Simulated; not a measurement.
# KMgF3, LDA: a self-consistent calculation at fixed positions

Program: an electronic-structure code (development build), plane waves with its own PAW datasets. The cell matches entry 9006363 of the Crystallography Open Database, at 1.011 times its volume per atom.

## Input

Lengths are in Å, energies in eV and positions fractional. Keys for the starting density, mixing and convergence are left out.

```yaml
crystal:
  lattice:
    - [3.99994403, 0.0, 0.0]
    - [0.0, 3.99994403, 0.0]
    - [0.0, 0.0, 3.99994403]
  atoms:
    - { symbol: K, position: [0.5, 0.5, 0.5] }
    - { symbol: Mg, position: [0.0, 0.0, 0.0] }
    - { symbol: F, position: [0.5, 0.0, 0.0] }
    - { symbol: F, position: [0.0, 0.5, 0.0] }
    - { symbol: F, position: [0.0, 0.0, 0.5] }
kpoints:
  mp_grid: { grid: [5, 5, 5], shift: [0.5, 0.5, 0.5] }
magnetization:
  spin_polarized: false
scf:
  occupations: { method: cold, width: 0.0172 }
  lower_state_search: "off"
hamiltonian:
  pseudopotentials: { kind: paw }
  xc: lda
basis:
  ecutwfc: 420
```

## Result

- Free energy: -5787.5682 eV per cell, -1157.5136 eV per atom (its zero depends on the PAW datasets)
- Energy extrapolated to zero smearing: -5787.5682 eV per cell
- Valence electrons: 40
- k-points at the start of the run: 10
- Spin: not polarised

Electrons near each atom are the smooth valence density's integral over a sphere (radii in Å: K 1.40, Mg 1.40, F 0.96). The spheres may overlap, only waves up to 11 Å⁻¹ are summed, and the values aren't ionic charges.

| Atom | Electrons |
|---|---|
| K 1 | 7.84 |
| Mg 2 | 9.89 |
| F 3 | 6.72 |
| F 4 | 6.72 |
| F 5 | 6.72 |

Long-wave Fourier components of the smooth valence density, as its integral over the cell times exp(-iG·r), in electrons:

| h k l | d, Å | Re | Im |
|---|---|---|---|
| 0 0 1 | 4.000 | 7.81 | 0.00 |
| 0 1 0 | 4.000 | 7.81 | 0.00 |
| 1 0 0 | 4.000 | 7.81 | 0.00 |
| 0 1 1 | 2.828 | 6.33 | 0.00 |
| 0 1 -1 | 2.828 | 6.33 | 0.00 |
| 1 0 1 | 2.828 | 6.33 | 0.00 |
| 1 0 -1 | 2.828 | 6.33 | 0.00 |
| 1 1 0 | 2.828 | 6.33 | 0.00 |
| 1 -1 0 | 2.828 | 6.33 | 0.00 |
| 1 1 1 | 2.309 | -11.2 | 0.00 |
| 1 1 -1 | 2.309 | -11.2 | 0.00 |
| 1 -1 1 | 2.309 | -11.2 | 0.00 |
| 1 -1 -1 | 2.309 | -11.2 | 0.00 |
| 0 0 2 | 2.000 | 20.7 | 0.00 |

This state isn't known to be the ground state.
